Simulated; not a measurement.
# Ba2Ti2O6, r2SCAN: a self-consistent calculation at fixed positions

Program: an electronic-structure code (development build), plane waves with its own PAW datasets. The cell matches entry 9014774 of the Crystallography Open Database, at 0.968 times its volume per atom.

## Input

Lengths are in Å, energies in eV and positions fractional. Keys for the starting density, mixing and convergence are left out.

```yaml
crystal:
  lattice:
    - [-7.89383835, 0.0, 0.0]
    - [0.0, -2.80389534, 2.81032516]
    - [0.0, 2.80389534, 2.81032516]
  atoms:
    - { symbol: Ba, position: [0.0, 0.0, 0.0] }
    - { symbol: Ba, position: [0.5, 0.0, 0.0] }
    - { symbol: Ti, position: [0.25, 0.51, 0.51] }
    - { symbol: Ti, position: [0.75, 0.51, 0.51] }
    - { symbol: O, position: [0.0, 0.49, 0.49] }
    - { symbol: O, position: [0.5, 0.49, 0.49] }
    - { symbol: O, position: [0.25, 0.984, 0.49] }
    - { symbol: O, position: [0.75, 0.984, 0.49] }
    - { symbol: O, position: [0.25, 0.49, 0.984] }
    - { symbol: O, position: [0.75, 0.49, 0.984] }
kpoints:
  mp_grid: { grid: [3, 5, 5], shift: [0.0, 0.5, 0.5] }
magnetization:
  spin_polarized: true
scf:
  occupations: { method: gaussian, width: 0.0115 }
hamiltonian:
  pseudopotentials: { kind: paw }
  xc: r2scan
basis:
  ecutwfc: 500
```

## Result

- Free energy: -20367.5683 eV per cell, -2036.7568 eV per atom (its zero depends on the PAW datasets)
- Energy extrapolated to zero smearing: -20367.5683 eV per cell
- Valence electrons: 80
- k-points at the start of the run: 18
- Spin: collinear, with every site's spin moment under 0.01 μB

Electrons near each atom are the smooth valence density's integral over a sphere (radii in Å: Ba 1.40, Ti 1.40, O 0.95). The spheres may overlap, only waves up to 11 Å⁻¹ are summed, and the values aren't ionic charges.

| Atom | Electrons |
|---|---|
| Ba 1 | 7.46 |
| Ba 2 | 7.46 |
| Ti 3 | 11.91 |
| Ti 4 | 11.91 |
| O 5 | 5.77 |
| O 6 | 5.77 |
| O 7 | 5.77 |
| O 8 | 5.77 |
| O 9 | 5.77 |
| O 10 | 5.77 |

Long-wave Fourier components of the smooth valence density, as its integral over the cell times exp(-iG·r), in electrons:

| h k l | d, Å | Re | Im |
|---|---|---|---|
| 0 0 1 | 3.970 | -17.0 | 0.85 |
| 0 1 0 | 3.970 | -17.0 | 0.85 |
| 2 0 0 | 3.947 | -17.0 | 0.00 |
| 0 1 1 | 2.810 | 10.9 | -3.52 |
| 0 1 -1 | 2.804 | 10.8 | 0.00 |
| 2 0 1 | 2.799 | 10.8 | -1.76 |
| 2 0 -1 | 2.799 | 10.8 | 1.76 |
| 2 1 0 | 2.799 | 10.8 | -1.76 |
| 2 -1 0 | 2.799 | 10.8 | 1.76 |
| 2 1 1 | 2.289 | 13.9 | 4.74 |
| 2 -1 -1 | 2.289 | 13.9 | -4.74 |
| 2 1 -1 | 2.286 | 14.0 | 0.00 |
| 2 -1 1 | 2.286 | 14.0 | 0.00 |
| 0 0 2 | 1.985 | 29.1 | 1.60 |

This state isn't known to be the ground state.
